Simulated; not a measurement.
# Hg2Se6Y2Zn2, PBEsol: a self-consistent calculation at fixed positions

Program: an electronic-structure code (development build), plane waves with its own PAW datasets. The cell is a known structure type with other elements put in, at an estimated volume. It was generated, and needn't be a real material.

## Input

Lengths are in Å, energies in eV and positions fractional. Keys for the starting density, mixing and convergence are left out.

```yaml
crystal:
  lattice:
    - [3.981057, 0.0, 0.0]
    - [1.990529, -7.602022, 0.0]
    - [0.0, 0.0, -10.506553]
  atoms:
    - { symbol: Hg, position: [0.74095, 0.5181, 0.75] }
    - { symbol: Hg, position: [0.25905, 0.4819, 0.25] }
    - { symbol: Se, position: [0.3813, 0.2374, 0.9422] }
    - { symbol: Se, position: [0.6187, 0.7626, 0.4422] }
    - { symbol: Se, position: [0.6187, 0.7626, 0.0578] }
    - { symbol: Se, position: [0.3813, 0.2374, 0.5578] }
    - { symbol: "Y", position: [0.0, 0.0, 0.0] }
    - { symbol: "Y", position: [0.0, 0.0, 0.5] }
    - { symbol: Se, position: [0.05435, 0.8913, 0.75] }
    - { symbol: Se, position: [0.94565, 0.1087, 0.25] }
    - { symbol: Zn, position: [0.45945, 0.0811, 0.75] }
    - { symbol: Zn, position: [0.54055, 0.9189, 0.25] }
kpoints:
  mp_grid: { grid: [5, 3, 2], shift: [0.5, 0.5, 0.0] }
magnetization:
  spin_polarized: false
scf:
  occupations: { method: fermi_dirac, width: 0.0149 }
  lower_state_search: "off"
hamiltonian:
  pseudopotentials: { kind: paw }
  xc: pbesol
basis:
  ecutwfc: 420
```

## Result

- Free energy: -74042.8673 eV per cell, -6170.2389 eV per atom (its zero depends on the PAW datasets)
- Energy extrapolated to zero smearing: -74042.8639 eV per cell
- Valence electrons: 182
- k-points at the start of the run: 16
- Spin: not polarised

Electrons near each atom are the smooth valence density's integral over a sphere (radii in Å: Hg 1.40, Se 1.40, Y 1.40, Zn 1.40). The spheres may overlap, only waves up to 11 Å⁻¹ are summed, and the values aren't ionic charges.

| Atom | Electrons |
|---|---|
| Hg 1 | 18.40 |
| Hg 2 | 18.40 |
| Se 3 | 15.05 |
| Se 4 | 15.05 |
| Se 5 | 15.05 |
| Se 6 | 15.05 |
| Y 7 | 9.00 |
| Y 8 | 9.00 |
| Se 9 | 15.13 |
| Se 10 | 15.13 |
| Zn 11 | 11.55 |
| Zn 12 | 11.55 |

Long-wave Fourier components of the smooth valence density, as its integral over the cell times exp(-iG·r), in electrons:

| h k l | d, Å | Re | Im |
|---|---|---|---|
| 0 1 0 | 7.602 | 29.7 | 0.00 |
| 0 1 1 | 6.159 | 8.80 | 0.00 |
| 0 1 -1 | 6.159 | -8.80 | 0.00 |
| 0 0 2 | 5.253 | -24.3 | 0.00 |
| 0 1 2 | 4.322 | 11.4 | 0.00 |
| 0 1 -2 | 4.322 | 11.4 | 0.00 |
| 1 0 0 | 3.851 | -19.8 | 0.00 |
| 1 1 0 | 3.851 | -19.8 | 0.00 |
| 0 2 0 | 3.801 | 7.77 | 0.00 |
| 1 0 1 | 3.616 | -4.11 | 0.00 |
| 1 0 -1 | 3.616 | 4.11 | 0.00 |
| 1 1 1 | 3.616 | 4.11 | 0.00 |
| 1 1 -1 | 3.616 | -4.11 | 0.00 |
| 0 2 1 | 3.574 | 1.15 | 0.00 |

This state isn't known to be the ground state.
